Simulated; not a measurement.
# Cd2Ni6N2, PBE: a self-consistent calculation at fixed positions

Program: an electronic-structure code (development build), plane waves with its own PAW datasets. The cell is disordered. It was generated, and needn't be a real material.

## Input

Lengths are in Å, energies in eV and positions fractional. Keys for the starting density, mixing and convergence are left out.

```yaml
crystal:
  lattice:
    - [4.529553, -0.943406, 0.196552]
    - [0.385872, 4.845562, -0.017186]
    - [-0.150697, -0.596461, 5.316424]
  atoms:
    - { symbol: Cd, position: [0.450777, 0.333473, 0.736552] }
    - { symbol: Cd, position: [0.654152, 0.904192, 0.884764] }
    - { symbol: Ni, position: [0.880471, 0.600115, 0.546831] }
    - { symbol: Ni, position: [0.547238, 0.561017, 0.195406] }
    - { symbol: Ni, position: [0.948753, 0.36973, 0.907326] }
    - { symbol: Ni, position: [0.885904, 0.111687, 0.507826] }
    - { symbol: Ni, position: [0.024757, 0.794811, 0.170438] }
    - { symbol: Ni, position: [0.445296, 0.098272, 0.296351] }
    - { symbol: "N", position: [0.260987, 0.860781, 0.562962] }
    - { symbol: "N", position: [0.146354, 0.996978, 0.85628] }
kpoints:
  mp_grid: { grid: [4, 4, 4], shift: [0.5, 0.5, 0.5] }
magnetization:
  spin_polarized: false
scf:
  occupations: { method: fermi_dirac }
  lower_state_search: "off"
hamiltonian:
  pseudopotentials: { kind: paw }
  xc: pbe
basis:
  ecutwfc: 420
```

## Result

- Free energy: -52306.5860 eV per cell, -5230.6586 eV per atom (its zero depends on the PAW datasets)
- Energy extrapolated to zero smearing: -52306.4010 eV per cell
- Valence electrons: 158
- k-points at the start of the run: 32
- Spin: not polarised

Electrons near each atom are the smooth valence density's integral over a sphere (radii in Å: Cd 1.40, Ni 1.38, N 1.02). The spheres may overlap, only waves up to 11 Å⁻¹ are summed, and the values aren't ionic charges.

| Atom | Electrons |
|---|---|
| Cd 1 | 19.29 |
| Cd 2 | 19.27 |
| Ni 3 | 17.95 |
| Ni 4 | 17.63 |
| Ni 5 | 17.92 |
| Ni 6 | 17.86 |
| Ni 7 | 17.90 |
| Ni 8 | 17.84 |
| N 9 | 4.66 |
| N 10 | 4.75 |

Long-wave Fourier components of the smooth valence density, as its integral over the cell times exp(-iG·r), in electrons:

| h k l | d, Å | Re | Im |
|---|---|---|---|
| 0 0 1 | 5.314 | 0.55 | 3.02 |
| 0 1 0 | 4.792 | 3.29 | -2.23 |
| 1 0 0 | 4.593 | 1.08 | 24.3 |
| 0 1 -1 | 3.777 | -24.1 | 14.5 |
| 1 -1 0 | 3.539 | 4.73 | -18.3 |
| 1 0 1 | 3.515 | -15.3 | 4.49 |
| 1 0 -1 | 3.436 | 1.52 | -9.33 |
| 0 1 1 | 3.374 | 14.6 | 1.88 |
| 1 1 0 | 3.130 | -7.81 | 6.93 |
| 1 -1 1 | 3.093 | -18.2 | 9.36 |
| 1 -1 -1 | 2.817 | 19.2 | 15.9 |
| 1 1 -1 | 2.768 | -5.77 | 7.31 |
| 0 0 2 | 2.657 | -8.22 | 2.50 |
| 1 1 1 | 2.631 | -4.71 | -14.7 |

This state isn't known to be the ground state.
